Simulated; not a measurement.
# La2O6Al2, PBE: a self-consistent calculation at fixed positions

Program: an electronic-structure code (development build), plane waves with its own PAW datasets. The cell is strained, with displaced atoms. It was generated, and needn't be a real material.

## Input

Lengths are in Å, energies in eV and positions fractional. Keys for the starting density, mixing and convergence are left out.

```yaml
crystal:
  lattice:
    - [7.53223, 0.051518, -0.074459]
    - [0.025759, 3.781872, -0.010253]
    - [-0.03723, -0.010253, 3.844388]
  atoms:
    - { symbol: La, position: [0.262072, 0.520776, 0.530975] }
    - { symbol: La, position: [0.753244, 0.443435, 0.524398] }
    - { symbol: O, position: [0.245793, 0.010352, 0.961694] }
    - { symbol: O, position: [0.727874, 0.024689, 0.043069] }
    - { symbol: O, position: [0.974215, 0.500015, 0.003682] }
    - { symbol: O, position: [0.474049, 0.472348, 0.01284] }
    - { symbol: O, position: [0.959087, 0.985265, 0.503655] }
    - { symbol: O, position: [0.480379, 0.116508, 0.55287] }
    - { symbol: Al, position: [0.99502, 0.048093, 0.960614] }
    - { symbol: Al, position: [0.515579, 0.000314, 0.004418] }
kpoints:
  mp_grid: { grid: [3, 5, 5], shift: [0.0, 0.0, 0.5] }
magnetization:
  spin_polarized: false
scf:
  occupations: { method: fermi_dirac }
  lower_state_search: "off"
hamiltonian:
  pseudopotentials: { kind: paw }
  xc: pbe
basis:
  ecutwfc: 420
```

## Result

- Free energy: -16994.2771 eV per cell, -1699.4277 eV per atom (its zero depends on the PAW datasets)
- Energy extrapolated to zero smearing: -16994.2771 eV per cell
- Valence electrons: 64
- k-points at the start of the run: 38
- Spin: not polarised

Electrons near each atom are the smooth valence density's integral over a sphere (radii in Å: La 1.40, O 0.95, Al 1.40). The spheres may overlap, only waves up to 11 Å⁻¹ are summed, and the values aren't ionic charges.

| Atom | Electrons |
|---|---|
| La 1 | 8.30 |
| La 2 | 8.35 |
| O 3 | 5.77 |
| O 4 | 5.91 |
| O 5 | 5.82 |
| O 6 | 5.82 |
| O 7 | 5.82 |
| O 8 | 5.85 |
| Al 9 | 4.05 |
| Al 10 | 4.70 |

Long-wave Fourier components of the smooth valence density, as the integral over the cell of the density times exp(-iG·r), in electrons:

| h k l | d, Å | Re | Im |
|---|---|---|---|
| 1 0 0 | 7.531 | -1.29 | 1.02 |
| 0 0 1 | 3.844 | 0.97 | 3.36 |
| 0 1 0 | 3.782 | -0.07 | -6.53 |
| 2 0 0 | 3.765 | -0.18 | 6.28 |
| 1 0 -1 | 3.451 | -3.25 | 0.08 |
| 1 1 0 | 3.398 | 2.88 | 5.37 |
| 1 0 1 | 3.397 | 2.35 | -1.52 |
| 1 -1 0 | 3.361 | -1.44 | -3.28 |
| 2 0 -1 | 2.716 | 0.17 | -2.51 |
| 0 1 -1 | 2.703 | -1.46 | 0.81 |
| 0 1 1 | 2.689 | 0.23 | 1.71 |
| 2 1 0 | 2.687 | -2.12 | -3.56 |
| 2 0 1 | 2.664 | -1.31 | -2.34 |
| 2 -1 0 | 2.650 | -3.24 | -0.31 |

This state isn't known to be the ground state.
